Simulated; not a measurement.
# VO, PBE +U: a self-consistent calculation at fixed positions

Program: an electronic-structure code (development build), plane waves with its own PAW datasets. The cell is a known structure type with other elements put in, at an estimated volume. It was generated, and needn't be a real material.

## Input

Lengths are in Å, energies in eV and positions fractional. Keys for the starting density, mixing and convergence are left out.

```yaml
crystal:
  lattice:
    - [0.0, 2.13118625, 2.13118625]
    - [2.13118625, 0.0, 2.13118625]
    - [2.13118625, 2.13118625, 0.0]
  atoms:
    - { symbol: V, position: [0.0, 0.0, 0.0], spin: 2.0 }
    - { symbol: O, position: [0.5, 0.5, 0.5] }
kpoints:
  mp_grid: { grid: [7, 7, 7], shift: [0.0, 0.0, 0.0] }
magnetization:
  spin_polarized: true
scf:
  occupations: { method: fermi_dirac, width: 0.0118 }
hamiltonian:
  pseudopotentials: { kind: paw }
  xc: pbe
  hubbard:
    sites: [{ species: V, l: d, u_eff: 5.22 }]
    projectors: all-electron-ortho-atomic
basis:
  ecutwfc: 420
```

## Result

- Free energy: -3478.2472 eV per cell, -1739.1236 eV per atom (its zero depends on the PAW datasets)
- Energy extrapolated to zero smearing: -3478.2472 eV per cell
- Valence electrons: 19
- k-points at the start of the run: 20
- Spin: collinear
- Total spin moment of the cell: about 3.0 μB

Electrons near each atom are the smooth valence density's integral over a sphere (radii in Å: V 1.40, O 0.95). The spheres may overlap, only waves up to 11 Å⁻¹ are summed, and the values aren't ionic charges. The spin moments are the program's own, from other spheres that don't overlap.

| Atom | Electrons | Spin moment, μB |
|---|---|---|
| V 1 | 12.50 | 2.27 |
| O 2 | 5.84 | 0.06 |

Eigenvalues of the Hubbard occupation matrices (spin up; spin down):

- V 1 3d: 0.14 0.14 0.99 0.99 0.99; 0.04 0.04 0.04 0.12 0.12

Long-wave Fourier components of the smooth valence density, as its integral over the cell times exp(-iG·r), in electrons:

| h k l | d, Å | Re | Im |
|---|---|---|---|
| 0 0 1 | 2.461 | 3.34 | 0.00 |
| 0 1 0 | 2.461 | 3.34 | 0.00 |
| 1 0 0 | 2.461 | 3.34 | 0.00 |
| 1 1 1 | 2.461 | 3.34 | 0.00 |
| 0 1 1 | 2.131 | 9.58 | 0.00 |
| 1 0 1 | 2.131 | 9.58 | 0.00 |
| 1 1 0 | 2.131 | 9.58 | 0.00 |
| 0 1 -1 | 1.507 | 5.70 | 0.00 |
| 1 0 -1 | 1.507 | 5.70 | 0.00 |
| 1 1 2 | 1.507 | 5.70 | 0.00 |
| 1 2 1 | 1.507 | 5.70 | 0.00 |
| 1 -1 0 | 1.507 | 5.70 | 0.00 |
| 2 1 1 | 1.507 | 5.70 | 0.00 |
| 0 1 2 | 1.285 | 1.49 | 0.00 |

This state isn't known to be the ground state.
